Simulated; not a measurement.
# RbZn4As3, r2SCAN: a self-consistent calculation at fixed positions

Program: an electronic-structure code (development build), plane waves with its own PAW datasets. The cell is disordered. It was generated, and needn't be a real material.

## Input

Lengths are in Å, energies in eV and positions fractional. Keys for the starting density, mixing and convergence are left out.

```yaml
crystal:
  lattice:
    - [5.372358, -1.464885, -0.4811]
    - [0.066247, 5.852362, -0.44152]
    - [-0.351435, -0.001196, 6.544587]
  atoms:
    - { symbol: Rb, position: [0.671219, 0.626305, 0.668396] }
    - { symbol: Zn, position: [0.369353, 0.381088, 0.052668] }
    - { symbol: Zn, position: [0.278545, 0.935314, 0.840129] }
    - { symbol: Zn, position: [0.536028, 0.854326, 0.208791] }
    - { symbol: Zn, position: [0.097273, 0.525545, 0.366602] }
    - { symbol: As, position: [0.813844, 0.255745, 0.014874] }
    - { symbol: As, position: [0.989635, 0.200844, 0.649781] }
    - { symbol: As, position: [0.050443, 0.968948, 0.290602] }
kpoints:
  mp_grid: { grid: [4, 3, 3], shift: [0.5, 0.5, 0.0] }
magnetization:
  spin_polarized: false
scf:
  occupations: { method: fermi_dirac }
  lower_state_search: "off"
hamiltonian:
  pseudopotentials: { kind: paw }
  xc: r2scan
basis:
  ecutwfc: 500
```

## Result

- Free energy: -31172.6488 eV per cell, -3896.5811 eV per atom (its zero depends on the PAW datasets)
- Energy extrapolated to zero smearing: -31172.5866 eV per cell
- Valence electrons: 102
- k-points at the start of the run: 18
- Spin: not polarised

Electrons near each atom are the smooth valence density's integral over a sphere (radii in Å: Rb 1.40, Zn 1.40, As 1.40). The spheres may overlap, only waves up to 11 Å⁻¹ are summed, and the values aren't ionic charges.

| Atom | Electrons |
|---|---|
| Rb 1 | 7.47 |
| Zn 2 | 10.96 |
| Zn 3 | 10.97 |
| Zn 4 | 10.94 |
| Zn 5 | 10.99 |
| As 6 | 13.85 |
| As 7 | 13.87 |
| As 8 | 13.80 |

Long-wave Fourier components of the smooth valence density, as its integral over the cell times exp(-iG·r), in electrons:

| h k l | d, Å | Re | Im |
|---|---|---|---|
| 0 0 1 | 6.449 | 10.2 | -10.1 |
| 0 1 0 | 5.655 | 9.55 | -11.1 |
| 1 0 0 | 5.349 | 16.6 | -7.03 |
| 0 1 -1 | 4.515 | -7.73 | -10.7 |
| 1 -1 0 | 4.509 | -0.76 | 14.5 |
| 1 0 -1 | 4.489 | -15.3 | 1.66 |
| 0 1 1 | 4.030 | 12.3 | -11.3 |
| 1 0 1 | 3.825 | -21.9 | 1.27 |
| 1 -1 -1 | 3.776 | -12.0 | -5.08 |
| 1 -1 1 | 3.620 | -1.11 | -3.79 |
| 1 1 0 | 3.466 | 12.0 | -20.0 |
| 1 1 -1 | 3.302 | -10.5 | -1.78 |
| 0 0 2 | 3.225 | -9.75 | -3.90 |
| 1 0 -2 | 2.983 | -20.5 | -1.84 |

This state isn't known to be the ground state.
